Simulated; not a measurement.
# Ta2C3Er2, r2SCAN: a self-consistent calculation at fixed positions

Program: an electronic-structure code (development build), plane waves with its own PAW datasets. The cell is a known structure type with other elements put in, at an estimated volume. It was generated, and needn't be a real material.

## Input

Lengths are in Å, energies in eV and positions fractional. Keys for the starting density, mixing and convergence are left out.

```yaml
crystal:
  lattice:
    - [0.0, 3.352281, 0.0]
    - [5.855448, -1.67614, 0.0]
    - [2.072775, 0.0, -5.321867]
  atoms:
    - { symbol: Ta, position: [0.1516, 0.3032, 0.6722] }
    - { symbol: Ta, position: [0.8484, 0.6968, 0.3278] }
    - { symbol: C, position: [0.0, 0.0, 0.0] }
    - { symbol: Er, position: [0.3896, 0.7792, 0.8278] }
    - { symbol: Er, position: [0.6104, 0.2208, 0.1722] }
    - { symbol: C, position: [0.7511, 0.5022, 0.7382] }
    - { symbol: C, position: [0.2489, 0.4978, 0.2618] }
kpoints:
  mp_grid: { grid: [6, 4, 4], shift: [0.5, 0.5, 0.0] }
magnetization:
  spin_polarized: false
scf:
  occupations: { method: fermi_dirac }
  lower_state_search: standard
hamiltonian:
  pseudopotentials: { kind: paw }
  xc: r2scan
basis:
  ecutwfc: 500
```

## Result

- Free energy: -44840.1717 eV per cell, -6405.7388 eV per atom (its zero depends on the PAW datasets)
- Energy extrapolated to zero smearing: -44839.8052 eV per cell
- Valence electrons: 82
- k-points at the start of the run: 48
- Spin: not polarised

Electrons near each atom are the smooth valence density's integral over a sphere (radii in Å: Ta 1.40, C 1.06, Er 1.40). The spheres may overlap, only waves up to 11 Å⁻¹ are summed, and the values aren't ionic charges.

| Atom | Electrons |
|---|---|
| Ta 1 | 11.56 |
| Ta 2 | 11.56 |
| C 3 | 3.98 |
| Er 4 | 20.13 |
| Er 5 | 20.13 |
| C 6 | 3.96 |
| C 7 | 3.96 |

Long-wave Fourier components of the smooth valence density, as its integral over the cell times exp(-iG·r), in electrons:

| h k l | d, Å | Re | Im |
|---|---|---|---|
| 0 1 0 | 5.456 | -3.33 | 0.00 |
| 0 0 1 | 5.322 | 11.1 | 0.00 |
| 0 1 1 | 4.773 | -5.64 | 0.00 |
| 0 1 -1 | 3.263 | 22.6 | 0.00 |
| 1 -1 0 | 3.204 | -12.4 | 0.00 |
| 1 0 0 | 3.204 | -12.4 | 0.00 |
| 0 2 1 | 2.891 | -21.6 | 0.00 |
| 1 0 1 | 2.884 | 8.99 | 0.00 |
| 1 -1 -1 | 2.884 | 8.99 | 0.00 |
| 0 1 2 | 2.830 | -25.9 | 0.00 |
| 0 2 0 | 2.728 | -27.8 | 0.00 |
| 0 0 2 | 2.661 | -23.1 | 0.00 |
| 1 -1 1 | 2.624 | -29.2 | 0.00 |
| 1 0 -1 | 2.624 | -29.2 | 0.00 |

This state isn't known to be the ground state.
